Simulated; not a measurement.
# Y4Te4, a composed functional: a self-consistent calculation at fixed positions

Program: an electronic-structure code (development build), plane waves with its own PAW datasets. The cell is disordered. It was generated, and needn't be a real material.

## Input

Lengths are in Å, energies in eV and positions fractional. Keys for the starting density, mixing and convergence are left out.

```yaml
crystal:
  lattice:
    - [6.256465, 0.454569, -0.943679]
    - [0.955866, 6.304147, 0.688571]
    - [1.272863, -0.19283, 5.632394]
  atoms:
    - { symbol: "Y", position: [0.772227, 0.139216, 0.432246] }
    - { symbol: "Y", position: [0.638487, 0.410201, 0.911165] }
    - { symbol: "Y", position: [0.260603, 0.741217, 0.505975] }
    - { symbol: "Y", position: [0.894272, 0.824338, 0.958625] }
    - { symbol: Te, position: [0.106883, 0.409866, 0.244718] }
    - { symbol: Te, position: [0.755225, 0.661793, 0.453946] }
    - { symbol: Te, position: [0.382711, 0.051336, 0.099531] }
    - { symbol: Te, position: [0.171593, 0.18472, 0.691612] }
kpoints:
  mp_grid: { grid: [3, 3, 3], shift: [0.0, 0.5, 0.5] }
magnetization:
  spin_polarized: false
scf:
  occupations: { method: methfessel_paxton, width: 0.043 }
  lower_state_search: "off"
hamiltonian:
  pseudopotentials: { kind: paw }
  xc:
    exchange: { pbe: { weight: 1.0, kappa: 0.903, mu: 0.2365 } }
    correlation: pbesol
basis:
  ecutwfc: 420
```

## Result

- Free energy: -43501.5321 eV per cell, -5437.6915 eV per atom (its zero depends on the PAW datasets)
- Energy extrapolated to zero smearing: -43501.5316 eV per cell
- Valence electrons: 108
- k-points at the start of the run: 14
- Spin: not polarised

Electrons near each atom are the smooth valence density's integral over a sphere (radii in Å: Y 1.40, Te 1.40). The spheres may overlap, only waves up to 11 Å⁻¹ are summed, and the values aren't ionic charges.

| Atom | Electrons |
|---|---|
| Y 1 | 8.96 |
| Y 2 | 8.88 |
| Y 3 | 8.92 |
| Y 4 | 8.92 |
| Te 5 | 14.33 |
| Te 6 | 14.30 |
| Te 7 | 14.24 |
| Te 8 | 14.23 |

Long-wave Fourier components of the smooth valence density, as its integral over the cell times exp(-iG·r), in electrons:

| h k l | d, Å | Re | Im |
|---|---|---|---|
| 0 1 0 | 6.255 | 1.52 | -7.49 |
| 1 0 0 | 6.206 | 9.54 | -3.99 |
| 0 0 1 | 5.739 | -7.24 | -9.09 |
| 1 1 0 | 4.912 | -22.7 | -10.7 |
| 0 1 1 | 4.439 | 9.80 | -3.07 |
| 1 0 1 | 4.323 | -7.95 | -5.16 |
| 1 0 -1 | 4.112 | -8.31 | -4.28 |
| 0 1 -1 | 4.046 | 4.84 | -13.3 |
| 1 -1 0 | 4.029 | 7.35 | -8.34 |
| 1 1 1 | 3.958 | 1.44 | 21.3 |
| 1 1 -1 | 3.540 | -10.0 | -7.58 |
| 1 -1 -1 | 3.340 | -8.57 | -30.3 |
| 1 -1 1 | 3.256 | 6.28 | 2.95 |
| 0 2 0 | 3.127 | -6.43 | -9.58 |

This state isn't known to be the ground state.
